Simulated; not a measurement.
# Sn2Cd2, a composed functional: a self-consistent calculation at fixed positions

Program: an electronic-structure code (development build), plane waves with its own PAW datasets. The cell is a known structure type with other elements put in, at an estimated volume. It was generated, and needn't be a real material.

## Input

Lengths are in Å, energies in eV and positions fractional. Keys for the starting density, mixing and convergence are left out.

```yaml
crystal:
  lattice:
    - [2.277821, 3.945297, 0.0]
    - [-2.277821, 3.945297, 0.0]
    - [0.0, 0.0, 7.3878]
  atoms:
    - { symbol: Sn, position: [0.33333, 0.33334, 0.0] }
    - { symbol: Sn, position: [0.66666, 0.66667, 0.5] }
    - { symbol: Cd, position: [0.33333, 0.33334, 0.385] }
    - { symbol: Cd, position: [0.66666, 0.66667, 0.885] }
kpoints:
  mp_grid: { grid: [3, 3, 2], shift: [0, 0, 0] }
magnetization:
  spin_polarized: false
scf:
  occupations: { method: fermi_dirac }
hamiltonian:
  pseudopotentials: { kind: paw }
  xc:
    exchange: pbe
    correlation: pbe
    exx: { coeff: 0.132, omega: 0.116 }
basis:
  ecutwfc: 420
```

## Result

The hybrid ran on the mesh above. Its free energy and density were then corrected to a 5×5×3 mesh, by adding the change that a PBE run showed between the two meshes.

- Free energy: -28563.8226 eV per cell, -7140.9557 eV per atom (its zero depends on the PAW datasets)
- Valence electrons: 68
- k-points at the start of the run: 6
- Spin: not polarised

Electrons near each atom are the smooth valence density's integral over a sphere (radii in Å: Sn 1.40, Cd 1.40). The spheres may overlap, only waves up to 11 Å⁻¹ are summed, and the values aren't ionic charges.

| Atom | Electrons |
|---|---|
| Sn 1 | 12.20 |
| Sn 2 | 12.20 |
| Cd 3 | 18.83 |
| Cd 4 | 18.83 |

Long-wave Fourier components of the smooth valence density, as its integral over the cell times exp(-iG·r), in electrons:

| h k l | d, Å | Re | Im |
|---|---|---|---|
| 1 1 0 | 3.945 | -25.5 | 0.00 |
| 0 1 0 | 3.945 | -25.5 | 0.00 |
| 1 0 0 | 3.945 | -25.5 | 0.00 |
| 0 0 2 | 3.694 | 22.7 | 30.1 |
| 1 1 1 | 3.480 | 16.8 | -3.32 |
| 1 1 -1 | 3.480 | -16.8 | -3.32 |
| 0 1 1 | 3.480 | -16.8 | 3.32 |
| 0 1 -1 | 3.480 | 16.8 | 3.32 |
| 1 0 1 | 3.480 | -16.8 | 3.32 |
| 1 0 -1 | 3.480 | 16.8 | 3.32 |
| 0 1 2 | 2.696 | -8.93 | -12.3 |
| 0 1 -2 | 2.696 | -8.93 | 12.3 |
| 1 0 2 | 2.696 | -8.93 | -12.3 |
| 1 0 -2 | 2.696 | -8.93 | 12.3 |

This state isn't known to be the ground state.
